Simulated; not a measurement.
# Si2O6F4, a composed functional: a self-consistent calculation at fixed positions

Program: an electronic-structure code (development build), plane waves with its own PAW datasets. The cell is a known structure type with other elements put in, at an estimated volume. It was generated, and needn't be a real material.

## Input

Lengths are in Å, energies in eV and positions fractional. Keys for the starting density, mixing and convergence are left out.

```yaml
crystal:
  lattice:
    - [0.0, 5.40532, 0.0]
    - [4.682516, -2.70266, 0.0]
    - [0.0, 0.0, -4.318869]
  atoms:
    - { symbol: Si, position: [0.166, 0.0, 0.437] }
    - { symbol: Si, position: [0.834, 0.0, 0.937] }
    - { symbol: O, position: [0.416, 0.26, 0.5] }
    - { symbol: O, position: [0.584, 0.74, 0.0] }
    - { symbol: O, position: [0.156, 0.74, 0.5] }
    - { symbol: O, position: [0.844, 0.26, 0.0] }
    - { symbol: F, position: [0.505, 0.332, 0.0] }
    - { symbol: F, position: [0.495, 0.668, 0.5] }
    - { symbol: F, position: [0.173, 0.668, 0.0] }
    - { symbol: F, position: [0.827, 0.332, 0.5] }
    - { symbol: O, position: [0.077, 0.0, 0.105] }
    - { symbol: O, position: [0.923, 0.0, 0.605] }
kpoints:
  mp_grid: { grid: [4, 4, 4], shift: [0.0, 0.0, 0.0] }
magnetization:
  spin_polarized: false
scf:
  occupations: { method: fermi_dirac }
  lower_state_search: "off"
hamiltonian:
  pseudopotentials: { kind: paw }
  xc: { exchange: r2scan, correlation: pbesol }
basis:
  ecutwfc: 500
```

## Result

- Free energy: -7916.3602 eV per cell, -659.6967 eV per atom (its zero depends on the PAW datasets)
- Energy extrapolated to zero smearing: -7916.1551 eV per cell
- Valence electrons: 72
- k-points at the start of the run: 21
- Spin: not polarised

Electrons near each atom are the smooth valence density's integral over a sphere (radii in Å: Si 1.40, O 0.95, F 0.96). The spheres may overlap, only waves up to 11 Å⁻¹ are summed, and the values aren't ionic charges.

| Atom | Electrons |
|---|---|
| Si 1 | 10.83 |
| Si 2 | 10.83 |
| O 3 | 5.75 |
| O 4 | 5.75 |
| O 5 | 5.75 |
| O 6 | 5.75 |
| F 7 | 6.45 |
| F 8 | 6.45 |
| F 9 | 6.45 |
| F 10 | 6.45 |
| O 11 | 6.15 |
| O 12 | 6.15 |

Long-wave Fourier components of the smooth valence density, as its integral over the cell times exp(-iG·r), in electrons:

| h k l | d, Å | Re | Im |
|---|---|---|---|
| 0 1 0 | 4.683 | 1.21 | 0.00 |
| 1 0 0 | 4.681 | 1.69 | 0.00 |
| 1 -1 0 | 4.681 | 1.69 | 0.00 |
| 1 0 1 | 3.174 | -3.37 | 1.19 |
| 1 0 -1 | 3.174 | 3.37 | 1.19 |
| 1 -1 1 | 3.174 | -3.37 | 1.19 |
| 1 -1 -1 | 3.174 | 3.37 | 1.19 |
| 1 1 0 | 2.703 | 21.8 | 0.00 |
| 1 -2 0 | 2.703 | 21.8 | 0.00 |
| 2 -1 0 | 2.703 | -19.5 | 0.00 |
| 0 2 0 | 2.341 | -15.4 | 0.00 |
| 2 0 0 | 2.341 | 8.42 | 0.00 |
| 2 -2 0 | 2.341 | 8.42 | 0.00 |
| 1 1 1 | 2.291 | -2.34 | 2.52 |

This state isn't known to be the ground state.
